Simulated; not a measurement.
# Pb4O2F2Cl2, a composed functional: a self-consistent calculation at fixed positions

Program: an electronic-structure code (development build), plane waves with its own PAW datasets. The cell matches entry 9012905 of the Crystallography Open Database, at 0.999 times its volume per atom.

## Input

Lengths are in Å, energies in eV and positions fractional. Keys for the starting density, mixing and convergence are left out.

```yaml
crystal:
  lattice:
    - [-5.72699, 0.0, 0.0]
    - [0.0, -5.72699, 0.0]
    - [0.0, 2.863495, 6.277567]
  atoms:
    - { symbol: Pb, position: [0.7806, 0.89638, 0.29276] }
    - { symbol: Pb, position: [0.2194, 0.39638, 0.29276] }
    - { symbol: Pb, position: [0.7806, 0.60362, 0.70724] }
    - { symbol: Pb, position: [0.2194, 0.10362, 0.70724] }
    - { symbol: O, position: [0.0, 0.25, 0.5] }
    - { symbol: O, position: [0.0, 0.75, 0.5] }
    - { symbol: F, position: [0.5, 0.25, 0.5] }
    - { symbol: F, position: [0.5, 0.75, 0.5] }
    - { symbol: Cl, position: [0.7803, 0.25, 0.0] }
    - { symbol: Cl, position: [0.2197, 0.75, 0.0] }
kpoints:
  mp_grid: { grid: [2, 2, 2], shift: [0, 0, 0] }
magnetization:
  spin_polarized: false
scf:
  occupations: { method: fermi_dirac }
hamiltonian:
  pseudopotentials: { kind: paw }
  xc:
    exchange: pbe
    correlation: pbe
    exx: { coeff: 0.46, omega: 0.111 }
basis:
  ecutwfc: 420
```

## Result

The hybrid ran on the mesh above. Its free energy and density were then corrected to a 3×4×3 mesh, by adding the change that a PBE run showed between the two meshes.

- Free energy: -52569.0729 eV per cell, -5256.9073 eV per atom (its zero depends on the PAW datasets)
- Valence electrons: 96
- k-points at the start of the run: 6
- Spin: not polarised

Electrons near each atom are the smooth valence density's integral over a sphere (radii in Å: Pb 1.40, O 0.95, F 0.96, Cl 1.28). The spheres may overlap, only waves up to 11 Å⁻¹ are summed, and the values aren't ionic charges.

| Atom | Electrons |
|---|---|
| Pb 1 | 11.82 |
| Pb 2 | 11.82 |
| Pb 3 | 11.82 |
| Pb 4 | 11.82 |
| O 5 | 5.72 |
| O 6 | 5.72 |
| F 7 | 6.76 |
| F 8 | 6.76 |
| Cl 9 | 6.23 |
| Cl 10 | 6.23 |

Long-wave Fourier components of the smooth valence density, as its integral over the cell times exp(-iG·r), in electrons:

| h k l | d, Å | Re | Im |
|---|---|---|---|
| 0 0 1 | 6.278 | -24.9 | 0.00 |
| 1 0 0 | 5.727 | 8.87 | 0.00 |
| 1 0 1 | 4.231 | 1.81 | 0.00 |
| 1 0 -1 | 4.231 | 1.81 | 0.00 |
| 1 1 0 | 3.854 | -12.7 | 0.00 |
| 1 1 -1 | 3.854 | -12.7 | 0.00 |
| 1 -1 0 | 3.854 | 12.7 | 0.00 |
| 1 -1 1 | 3.854 | 12.7 | 0.00 |
| 0 0 2 | 3.139 | 1.39 | 0.00 |
| 1 1 1 | 2.910 | 33.0 | 0.00 |
| 1 1 -2 | 2.910 | 33.0 | 0.00 |
| 1 -1 2 | 2.910 | -33.0 | 0.00 |
| 1 -1 -1 | 2.910 | -33.0 | 0.00 |
| 0 2 -1 | 2.864 | -15.5 | 0.00 |

This state isn't known to be the ground state.
